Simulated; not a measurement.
# Hg3Ge2S8K2, PBE: a self-consistent calculation at fixed positions

Program: an electronic-structure code (development build), plane waves with its own PAW datasets. The cell is strained, with displaced atoms. It was generated, and needn't be a real material.

## Input

Lengths are in Å, energies in eV and positions fractional. Keys for the starting density, mixing and convergence are left out.

```yaml
crystal:
  lattice:
    - [4.897481, 4.227389, -0.013975]
    - [4.896427, -4.22618, 0.002046]
    - [0.809437, 0.018556, -9.836143]
  atoms:
    - { symbol: Hg, position: [0.644057, 0.36044, 0.501228] }
    - { symbol: Hg, position: [0.14754, 0.848612, 0.497385] }
    - { symbol: Hg, position: [0.486845, 0.52351, 0.997233] }
    - { symbol: Ge, position: [0.090877, 0.423964, 0.27027] }
    - { symbol: Ge, position: [0.572992, 0.899759, 0.730674] }
    - { symbol: S, position: [0.222754, 0.275985, 0.458412] }
    - { symbol: S, position: [0.731074, 0.76877, 0.541232] }
    - { symbol: S, position: [0.247138, 0.270763, 0.078285] }
    - { symbol: S, position: [0.718571, 0.760194, 0.919178] }
    - { symbol: S, position: [0.763628, 0.395732, 0.253746] }
    - { symbol: S, position: [0.599108, 0.242595, 0.747099] }
    - { symbol: S, position: [0.166702, 0.764992, 0.259365] }
    - { symbol: S, position: [0.238314, 0.835179, 0.745166] }
    - { symbol: K, position: [0.637057, 0.937081, 0.232471] }
    - { symbol: K, position: [0.061697, 0.371247, 0.773711] }
kpoints:
  mp_grid: { grid: [3, 3, 2], shift: [0.0, 0.5, 0.5] }
magnetization:
  spin_polarized: false
scf:
  occupations: { method: cold, width: 0.014 }
  lower_state_search: "off"
hamiltonian:
  pseudopotentials: { kind: paw }
  xc: pbe
basis:
  ecutwfc: 420
```

## Result

- Free energy: -60330.3326 eV per cell, -4022.0222 eV per atom (its zero depends on the PAW datasets)
- Energy extrapolated to zero smearing: -60330.3326 eV per cell
- Valence electrons: 154
- k-points at the start of the run: 9
- Spin: not polarised

Electrons near each atom are the smooth valence density's integral over a sphere (radii in Å: Hg 1.40, Ge 1.40, S 1.32, K 1.40). The spheres may overlap, only waves up to 11 Å⁻¹ are summed, and the values aren't ionic charges.

| Atom | Electrons |
|---|---|
| Hg 1 | 18.51 |
| Hg 2 | 18.54 |
| Hg 3 | 18.58 |
| Ge 4 | 13.30 |
| Ge 5 | 13.30 |
| S 6 | 5.30 |
| S 7 | 5.30 |
| S 8 | 5.27 |
| S 9 | 5.38 |
| S 10 | 5.37 |
| S 11 | 5.31 |
| S 12 | 5.29 |
| S 13 | 5.29 |
| K 14 | 7.82 |
| K 15 | 7.82 |

Long-wave Fourier components of the smooth valence density, as its integral over the cell times exp(-iG·r), in electrons:

| h k l | d, Å | Re | Im |
|---|---|---|---|
| 0 0 1 | 9.835 | -21.9 | 0.21 |
| 0 1 0 | 6.390 | -19.1 | 3.82 |
| 1 0 0 | 6.390 | -18.0 | -1.64 |
| 1 0 1 | 5.504 | -25.5 | -18.0 |
| 0 1 1 | 5.489 | -24.6 | 15.8 |
| 0 1 -1 | 5.236 | -6.80 | -14.0 |
| 1 0 -1 | 5.223 | -8.78 | 16.2 |
| 0 0 2 | 4.918 | 8.00 | 1.91 |
| 1 1 0 | 4.880 | 8.62 | -2.04 |
| 1 1 1 | 4.524 | -8.52 | -0.93 |
| 1 1 -1 | 4.233 | -19.5 | -1.06 |
| 1 -1 0 | 4.227 | -4.19 | -1.37 |
| 1 0 2 | 4.010 | -13.2 | 5.55 |
| 0 1 2 | 3.998 | -15.0 | -4.81 |

This state isn't known to be the ground state.
